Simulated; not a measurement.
# Se4Er2Rb2, r2SCAN: a self-consistent calculation at fixed positions

Program: an electronic-structure code (development build), plane waves with its own PAW datasets. The cell matches entry 4318777 of the Crystallography Open Database, at 1.009 times its volume per atom.

## Input

Lengths are in Å, energies in eV and positions fractional. Keys for the starting density, mixing and convergence are left out.

```yaml
crystal:
  lattice:
    - [2.08331947, 1.2028097, 7.88239101]
    - [-2.08331947, 1.2028097, 7.88239101]
    - [0.0, -4.81121872, 15.76478202]
  atoms:
    - { symbol: Se, position: [0.2322, 0.2322, 0.1161] }
    - { symbol: Se, position: [0.2322, 0.2322, 0.6161] }
    - { symbol: Se, position: [0.7678, 0.7678, 0.3839] }
    - { symbol: Se, position: [0.7678, 0.7678, 0.8839] }
    - { symbol: Er, position: [0.5, 0.5, 0.25], spin: 3.0 }
    - { symbol: Er, position: [0.5, 0.5, 0.75], spin: -3.0 }
    - { symbol: Rb, position: [0.0, 0.0, 0.0] }
    - { symbol: Rb, position: [0.0, 0.0, 0.5] }
kpoints:
  mp_grid: { grid: [5, 5, 3], shift: [0.5, 0.5, 0.0] }
magnetization:
  spin_polarized: true
scf:
  occupations: { method: fermi_dirac }
hamiltonian:
  pseudopotentials: { kind: paw }
  xc: r2scan
basis:
  ecutwfc: 500
```

## Result

- Free energy: -52683.6622 eV per cell, -6585.4578 eV per atom (its zero depends on the PAW datasets)
- Energy extrapolated to zero smearing: -52683.6599 eV per cell
- Valence electrons: 126
- k-points at the start of the run: 38 (the crystal's symmetry wasn't imposed)
- Spin: collinear
- Total spin moment of the cell: about 0.0 μB

Electrons near each atom are the smooth valence density's integral over a sphere (radii in Å: Se 1.40, Er 1.40, Rb 1.40). The spheres may overlap, only waves up to 11 Å⁻¹ are summed, and the values aren't ionic charges. The spin moments are the program's own, from other spheres that don't overlap.

| Atom | Electrons | Spin moment, μB |
|---|---|---|
| Se 1 | 15.17 | 0.00 |
| Se 2 | 15.17 | 0.00 |
| Se 3 | 15.17 | 0.00 |
| Se 4 | 15.17 | 0.00 |
| Er 5 | 19.71 | 2.95 |
| Er 6 | 19.71 | -2.95 |
| Rb 7 | 7.45 | 0.00 |
| Rb 8 | 7.45 | 0.00 |

Long-wave Fourier components of the smooth valence density, as its integral over the cell times exp(-iG·r), in electrons:

| h k l | d, Å | Re | Im |
|---|---|---|---|
| 1 1 2 | 7.882 | -44.9 | 0.00 |
| 2 2 4 | 3.941 | 4.17 | 0.00 |
| 0 0 2 | 3.567 | -16.0 | 0.00 |
| 0 1 0 | 3.567 | -16.0 | 0.00 |
| 1 0 0 | 3.567 | -16.0 | 0.00 |
| 1 1 0 | 3.451 | -5.64 | 0.00 |
| 0 1 2 | 3.451 | -5.64 | 0.00 |
| 1 0 2 | 3.451 | -5.64 | 0.00 |
| 1 1 4 | 3.080 | 78.1 | 0.00 |
| 1 2 2 | 3.080 | 78.1 | 0.00 |
| 2 1 2 | 3.080 | 78.1 | 0.00 |
| 2 2 2 | 2.869 | 2.54 | 0.00 |
| 1 2 4 | 2.869 | 2.55 | 0.00 |
| 2 1 4 | 2.869 | 2.55 | 0.00 |

This state isn't known to be the ground state. An open f shell has many self-consistent states, and a run often ends in a higher one.
